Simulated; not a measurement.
# YRu2Si2, a composed functional: a self-consistent calculation at fixed positions

Program: an electronic-structure code (development build), plane waves with its own PAW datasets. The cell is disordered. It was generated, and needn't be a real material.

## Input

Lengths are in Å, energies in eV and positions fractional. Keys for the starting density, mixing and convergence are left out.

```yaml
crystal:
  lattice:
    - [4.532108, -0.585128, -0.033695]
    - [0.869701, 4.36103, -0.224405]
    - [-0.024049, 0.547253, 4.310778]
  atoms:
    - { symbol: "Y", position: [0.253448, 0.03181, 0.520646] }
    - { symbol: Ru, position: [0.845754, 0.563415, 0.444516] }
    - { symbol: Ru, position: [0.772839, 0.898001, 0.919452] }
    - { symbol: Si, position: [0.643473, 0.400682, 0.936224] }
    - { symbol: Si, position: [0.188859, 0.547755, 0.988488] }
kpoints:
  mp_grid: { grid: [4, 4, 4], shift: [0.0, 0.0, 0.0] }
magnetization:
  spin_polarized: false
scf:
  occupations: { method: tetrahedron }
  lower_state_search: "off"
hamiltonian:
  pseudopotentials: { kind: paw }
  xc:
    exchange: { pbe: { weight: 1.0, kappa: 1.184, mu: 0.1648 } }
    correlation: pbe
basis:
  ecutwfc: 420
```

## Result

- Free energy: -16757.6812 eV per cell, -3351.5362 eV per atom (its zero depends on the PAW datasets)
- Valence electrons: 51
- k-points at the start of the run: 36
- Spin: not polarised

Electrons near each atom are the smooth valence density's integral over a sphere (radii in Å: Y 1.40, Ru 1.40, Si 1.40). The spheres may overlap, only waves up to 11 Å⁻¹ are summed, and the values aren't ionic charges.

| Atom | Electrons |
|---|---|
| Y 1 | 8.92 |
| Ru 2 | 15.28 |
| Ru 3 | 15.51 |
| Si 4 | 4.15 |
| Si 5 | 3.70 |

Long-wave Fourier components of the smooth valence density, as its integral over the cell times exp(-iG·r), in electrons:

| h k l | d, Å | Re | Im |
|---|---|---|---|
| 1 0 0 | 4.556 | 8.33 | 15.2 |
| 0 1 0 | 4.430 | 1.88 | 10.2 |
| 0 0 1 | 4.332 | -3.95 | 3.78 |
| 1 1 0 | 3.295 | -13.8 | -1.04 |
| 0 1 1 | 3.219 | 7.19 | 9.93 |
| 1 0 -1 | 3.194 | -2.79 | 7.82 |
| 1 0 1 | 3.087 | -5.78 | 4.47 |
| 1 -1 0 | 3.069 | 5.30 | -8.20 |
| 0 1 -1 | 2.988 | 9.42 | -4.74 |
| 1 1 1 | 2.662 | 0.16 | 16.4 |
| 1 -1 -1 | 2.597 | 10.5 | 13.3 |
| 1 1 -1 | 2.584 | 9.02 | 14.6 |
| 1 -1 1 | 2.421 | 0.84 | 18.7 |
| 2 0 0 | 2.278 | -13.0 | 8.17 |

This state isn't known to be the ground state.
